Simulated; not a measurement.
# Bi2IO4Ru, r2SCAN with spin-orbit coupling: a self-consistent calculation at fixed positions

Program: an electronic-structure code (development build), plane waves with its own PAW datasets. The cell is a known structure type with other elements put in, at an estimated volume. It was generated, and needn't be a real material.

## Input

Lengths are in Å, energies in eV and positions fractional. Keys for the starting density, mixing and convergence are left out.

```yaml
crystal:
  lattice:
    - [3.792901, 0.0, 0.0]
    - [0.0, 3.792901, 0.0]
    - [0.0, 0.0, 9.350747]
  atoms:
    - { symbol: Bi, position: [0.5, 0.5, 0.7428] }
    - { symbol: Bi, position: [0.5, 0.5, 0.2572] }
    - { symbol: I, position: [0.0, 0.0, 0.5] }
    - { symbol: O, position: [0.5, 0.0, 0.86] }
    - { symbol: O, position: [0.0, 0.5, 0.86] }
    - { symbol: O, position: [0.5, 0.0, 0.14] }
    - { symbol: O, position: [0.0, 0.5, 0.14] }
    - { symbol: Ru, position: [0.0, 0.0, 0.0], spin: 2, spin_axis: [-0.86206, 0.49441, -0.11138] }
kpoints:
  mp_grid: { grid: [5, 5, 2], shift: [0.5, 0.5, 0.0] }
magnetization:
  noncollinear: true
  spin_orbit: true
scf:
  occupations: { method: fermi_dirac }
hamiltonian:
  pseudopotentials: { kind: paw_fr }
  xc: r2scan
basis:
  ecutwfc: 500
```

## Result

- Free energy: -40424.9345 eV per cell, -5053.1168 eV per atom (its zero depends on the PAW datasets)
- Energy extrapolated to zero smearing: -40424.9005 eV per cell
- Valence electrons: 87
- k-points at the start of the run: 26
- Spin: spinor wavefunctions
- Total spin moment of the cell: about (-0.9, 0.5, -0.1) μB

Electrons near each atom are the smooth valence density's integral over a sphere (radii in Å: Bi 1.40, I 1.40, O 0.95, Ru 1.40). The spheres may overlap, only waves up to 11 Å⁻¹ are summed, and the values aren't ionic charges. The spin moments are the program's own, under a smooth weight round each atom that overlaps its neighbours', so an atom can show some of a neighbour's spin and they needn't add up to the total.

| Atom | Electrons | Spin moment (x, y, z), μB |
|---|---|---|
| Bi 1 | 12.86 | -0.01, 0.00, 0.00 |
| Bi 2 | 12.86 | -0.01, 0.00, 0.00 |
| I 3 | 15.17 | 0.00, 0.00, 0.00 |
| O 4 | 5.67 | -0.02, 0.01, 0.00 |
| O 5 | 5.68 | -0.02, 0.01, 0.00 |
| O 6 | 5.67 | -0.02, 0.01, 0.00 |
| O 7 | 5.68 | -0.02, 0.01, 0.00 |
| Ru 8 | 14.62 | -0.72, 0.41, -0.09 |

Long-wave Fourier components of the smooth valence density, as its integral over the cell times exp(-iG·r), in electrons:

| h k l | d, Å | Re | Im |
|---|---|---|---|
| 0 0 1 | 9.351 | 12.7 | 0.00 |
| 0 0 2 | 4.675 | 0.20 | 0.00 |
| 0 1 0 | 3.793 | 4.12 | 0.00 |
| 1 0 0 | 3.793 | 4.12 | 0.00 |
| 0 1 1 | 3.515 | 0.27 | 0.00 |
| 0 1 -1 | 3.515 | 0.27 | 0.00 |
| 1 0 1 | 3.515 | 0.27 | 0.00 |
| 1 0 -1 | 3.515 | 0.27 | 0.00 |
| 0 0 3 | 3.117 | -14.3 | 0.00 |
| 0 1 2 | 2.946 | 34.7 | 0.00 |
| 0 1 -2 | 2.946 | 34.7 | 0.00 |
| 1 0 2 | 2.946 | 34.7 | 0.00 |
| 1 0 -2 | 2.946 | 34.7 | 0.00 |
| 1 1 0 | 2.682 | 15.0 | 0.00 |

This state isn't known to be the ground state.
